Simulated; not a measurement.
# Ag5Gd5As2Li2Be2, PBE: a self-consistent calculation at fixed positions

Program: an electronic-structure code (development build), plane waves with its own PAW datasets. The cell is a stack of two films. It was generated, and needn't be a real material.

## Input

Lengths are in Å, energies in eV and positions fractional. Keys for the starting density, mixing and convergence are left out.

```yaml
crystal:
  lattice:
    - [3.770081, 0.02617, 0.016348]
    - [-0.02617, -3.674011, 0.029387]
    - [0.110986, -0.199505, 25.161611]
  atoms:
    - { symbol: Ag, position: [0.35747, 0.508794, 0.03389] }
    - { symbol: Ag, position: [0.451543, 0.475757, 0.182072] }
    - { symbol: Ag, position: [0.353809, 0.512196, 0.319381] }
    - { symbol: Ag, position: [0.373884, 0.491653, 0.46127] }
    - { symbol: Ag, position: [0.410224, 0.533626, 0.603166] }
    - { symbol: Gd, position: [0.853008, 0.980745, 0.10065] }
    - { symbol: Gd, position: [0.878197, 0.012457, 0.24029] }
    - { symbol: Gd, position: [0.903355, 0.985452, 0.392642] }
    - { symbol: Gd, position: [0.934702, 0.947801, 0.539473] }
    - { symbol: Gd, position: [0.883343, 0.984638, 0.672955] }
    - { symbol: As, position: [0.588486, 0.424088, 0.892819] }
    - { symbol: As, position: [0.144486, 0.917221, 0.760172] }
    - { symbol: Li, position: [0.63614, 0.501359, 0.78696] }
    - { symbol: Li, position: [0.120747, 0.919223, 0.860874] }
    - { symbol: Be, position: [0.168302, 0.42873, 0.944789] }
    - { symbol: Be, position: [0.648819, 0.952564, 0.953986] }
kpoints:
  mp_grid: { grid: [5, 5, 1], shift: [0.0, 0.5, 0.5] }
magnetization:
  spin_polarized: false
scf:
  occupations: { method: fermi_dirac }
  lower_state_search: "off"
hamiltonian:
  pseudopotentials: { kind: paw }
  xc: pbe
basis:
  ecutwfc: 420
```

## Result

- Free energy: -94888.8094 eV per cell, -5930.5506 eV per atom (its zero depends on the PAW datasets)
- Energy extrapolated to zero smearing: -94886.6422 eV per cell
- Valence electrons: 225
- k-points at the start of the run: 13
- Spin: not polarised

Electrons near each atom are the smooth valence density's integral over a sphere (radii in Å: Ag 1.40, Gd 1.40, As 1.40, Li 1.40, Be 1.31). The spheres may overlap, only waves up to 11 Å⁻¹ are summed, and the values aren't ionic charges.

| Atom | Electrons |
|---|---|
| Ag 1 | 18.07 |
| Ag 2 | 18.15 |
| Ag 3 | 18.06 |
| Ag 4 | 18.08 |
| Ag 5 | 18.17 |
| Gd 6 | 15.82 |
| Gd 7 | 15.87 |
| Gd 8 | 15.83 |
| Gd 9 | 15.87 |
| Gd 10 | 16.01 |
| As 11 | 14.30 |
| As 12 | 14.21 |
| Li 13 | 2.78 |
| Li 14 | 2.77 |
| Be 15 | 1.95 |
| Be 16 | 1.57 |

Long-wave Fourier components of the smooth valence density, as its integral over the cell times exp(-iG·r), in electrons:

| h k l | d, Å | Re | Im |
|---|---|---|---|
| 0 0 1 | 25.159 | -20.2 | -20.2 |
| 0 0 2 | 12.579 | 0.04 | -18.4 |
| 0 0 3 | 8.386 | -0.13 | -0.36 |
| 0 0 4 | 6.290 | -6.68 | -2.27 |
| 0 0 5 | 5.032 | 1.57 | -9.81 |
| 0 0 6 | 4.193 | -14.9 | -15.8 |
| 1 0 0 | 3.770 | -9.54 | -9.54 |
| 1 0 1 | 3.733 | -13.9 | 15.7 |
| 1 0 -1 | 3.723 | -15.1 | -3.58 |
| 0 1 0 | 3.673 | -11.4 | 10.2 |
| 0 1 1 | 3.643 | -18.4 | 4.02 |
| 0 1 -1 | 3.627 | -3.65 | -23.0 |
| 1 0 2 | 3.620 | -6.60 | -10.8 |
| 1 0 -2 | 3.602 | -20.4 | -1.80 |

This state isn't known to be the ground state.
